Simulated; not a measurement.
# F2Cu2Ag2Se2, PBE +U: a self-consistent calculation at fixed positions

Program: an electronic-structure code (development build), plane waves with its own PAW datasets. The cell is a known structure type with other elements put in, then strained and with its atoms displaced. It was generated, and needn't be a real material.

## Input

Lengths are in Å, energies in eV and positions fractional. Keys for the starting density, mixing and convergence are left out.

```yaml
crystal:
  lattice:
    - [3.889869, -0.004583, -0.050081]
    - [-0.004583, 3.896904, -0.064389]
    - [-0.108763, -0.139838, 8.352006]
  atoms:
    - { symbol: F, position: [0.755247, 0.265529, 0.975705] }
    - { symbol: F, position: [0.295099, 0.760069, 0.003396] }
    - { symbol: Cu, position: [0.714344, 0.246884, 0.516043], spin: 1, spin_axis: [0.41079, 0.19913, 0.88972] }
    - { symbol: Cu, position: [0.237621, 0.787561, 0.488537], spin: 1, spin_axis: [-0.10825, 0.96743, 0.22881] }
    - { symbol: Ag, position: [0.235695, 0.284525, 0.17558] }
    - { symbol: Ag, position: [0.756604, 0.759122, 0.825122] }
    - { symbol: Se, position: [0.209504, 0.259147, 0.674697] }
    - { symbol: Se, position: [0.79485, 0.773844, 0.344655] }
kpoints:
  mp_grid: { grid: [5, 5, 2], shift: [0.5, 0.5, 0.0] }
magnetization:
  noncollinear: true
  spin_orbit: false
scf:
  occupations: { method: cold, width: 0.0169 }
hamiltonian:
  pseudopotentials: { kind: paw }
  xc: pbe
  hubbard:
    projectors: all-electron-ortho-atomic
    sites: [{ species: Cu, l: d, u_eff: 5.95 }]
basis:
  ecutwfc: 420
```

## Result

- Free energy: -40982.0976 eV per cell, -5122.7622 eV per atom (its zero depends on the PAW datasets)
- Energy extrapolated to zero smearing: -40982.0977 eV per cell
- Valence electrons: 122
- k-points at the start of the run: 50
- Spin: spinor wavefunctions
- Total spin moment of the cell: about (0.0, 0.0, 0.0) μB

Electrons near each atom are the smooth valence density's integral over a sphere (radii in Å: F 0.96, Cu 1.40, Ag 1.40, Se 1.40). The spheres may overlap, only waves up to 11 Å⁻¹ are summed, and the values aren't ionic charges. The spin moments are the program's own, under a smooth weight round each atom that overlaps its neighbours', so an atom can show some of a neighbour's spin and they needn't add up to the total.

| Atom | Electrons | Spin moment (x, y, z), μB |
|---|---|---|
| F 1 | 6.64 | 0.00, 0.00, 0.00 |
| F 2 | 6.63 | 0.00, 0.00, 0.00 |
| Cu 3 | 18.88 | 0.00, 0.00, 0.00 |
| Cu 4 | 19.06 | 0.00, 0.00, 0.00 |
| Ag 5 | 17.75 | 0.00, 0.00, 0.00 |
| Ag 6 | 17.81 | 0.00, 0.00, 0.00 |
| Se 7 | 15.06 | 0.00, 0.01, 0.01 |
| Se 8 | 15.32 | 0.00, 0.01, 0.01 |

Eigenvalues of the Hubbard occupation matrices (spin and orbital together):

- Cu 3 3d: 0.96 0.96 0.97 0.97 0.98 0.98 0.99 0.99 0.99 0.99
- Cu 4 3d: 0.96 0.96 0.97 0.97 0.98 0.98 0.99 0.99 0.99 0.99

Long-wave Fourier components of the smooth valence density, as its integral over the cell times exp(-iG·r), in electrons:

| h k l | d, Å | Re | Im |
|---|---|---|---|
| 0 0 1 | 8.347 | -21.8 | 2.30 |
| 0 0 2 | 4.173 | 14.3 | 2.26 |
| 0 1 0 | 3.895 | 2.70 | -0.21 |
| 1 0 0 | 3.889 | 4.72 | -0.15 |
| 0 1 -1 | 3.576 | -5.18 | -1.52 |
| 1 0 -1 | 3.561 | 7.22 | 0.49 |
| 1 0 1 | 3.490 | -10.4 | -1.60 |
| 0 1 1 | 3.486 | -6.40 | 0.48 |
| 0 1 -2 | 2.896 | 45.3 | -2.70 |
| 1 0 -2 | 2.883 | 27.4 | 0.74 |
| 1 0 2 | 2.809 | -40.5 | 2.76 |
| 0 1 2 | 2.801 | -35.6 | 6.94 |
| 0 0 3 | 2.782 | -20.5 | -0.43 |
| 1 -1 0 | 2.756 | 5.69 | -0.82 |

This state isn't known to be the ground state.
